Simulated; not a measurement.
# K2F4Ta, a composed functional: a self-consistent calculation at fixed positions

Program: an electronic-structure code (development build), plane waves with its own PAW datasets. The cell is a known structure type with other elements put in, then strained and with its atoms displaced. It was generated, and needn't be a real material.

## Input

Lengths are in Å, energies in eV and positions fractional. Keys for the starting density, mixing and convergence are left out.

```yaml
crystal:
  lattice:
    - [-0.007376, 3.943591, 0.028737]
    - [3.854436, -0.007376, 0.089531]
    - [1.778919, 1.921692, -6.497532]
  atoms:
    - { symbol: K, position: [0.430235, 0.343519, 0.294297] }
    - { symbol: K, position: [0.659011, 0.727806, 0.750917] }
    - { symbol: F, position: [0.045986, 0.499161, 0.998559] }
    - { symbol: F, position: [0.533904, 0.032941, 0.97835] }
    - { symbol: Ta, position: [0.015433, 6.8e-05, 0.01688] }
    - { symbol: F, position: [0.214255, 0.154405, 0.718091] }
    - { symbol: F, position: [0.854212, 0.752302, 0.321294] }
kpoints:
  mp_grid: { grid: [3, 3, 2], shift: [0, 0, 0] }
magnetization:
  spin_polarized: false
scf:
  occupations: { method: fermi_dirac, width: 0.0299 }
hamiltonian:
  pseudopotentials: { kind: paw }
  xc: { preset: r2scan0, exx: 0.057 }
basis:
  ecutwfc: 500
```

## Result

The hybrid ran on the mesh above. Its free energy and density were then corrected to a 5×5×3 mesh, by adding the change that an r2SCAN run showed between the two meshes.

- Free energy: -16268.4369 eV per cell, -2324.0624 eV per atom (its zero depends on the PAW datasets)
- Valence electrons: 59
- k-points at the start of the run: 10
- Spin: not polarised

Electrons near each atom are the smooth valence density's integral over a sphere (radii in Å: K 1.40, F 0.96, Ta 1.40). The spheres may overlap, only waves up to 11 Å⁻¹ are summed, and the values aren't ionic charges.

| Atom | Electrons |
|---|---|
| K 1 | 7.96 |
| K 2 | 8.07 |
| F 3 | 6.93 |
| F 4 | 6.91 |
| Ta 5 | 12.35 |
| F 6 | 6.82 |
| F 7 | 6.78 |

Long-wave Fourier components of the smooth valence density, as its integral over the cell times exp(-iG·r), in electrons:

| h k l | d, Å | Re | Im |
|---|---|---|---|
| 0 0 1 | 6.551 | 17.9 | 0.60 |
| 1 0 0 | 3.791 | 4.56 | 0.18 |
| 1 0 1 | 3.761 | 10.1 | -3.11 |
| 0 1 0 | 3.741 | 7.52 | 0.72 |
| 0 1 1 | 3.651 | 7.84 | 3.95 |
| 0 0 2 | 3.276 | -0.74 | 5.27 |
| 0 1 -1 | 2.956 | 6.17 | -6.33 |
| 1 0 -1 | 2.948 | 3.30 | 0.34 |
| 1 0 2 | 2.906 | 4.75 | -4.15 |
| 0 1 2 | 2.826 | 2.09 | -4.21 |
| 1 -1 0 | 2.761 | 13.3 | -4.61 |
| 1 1 1 | 2.749 | 12.3 | -4.22 |
| 1 1 0 | 2.575 | -13.8 | 3.74 |
| 1 -1 1 | 2.565 | -12.8 | 3.26 |

This state isn't known to be the ground state.
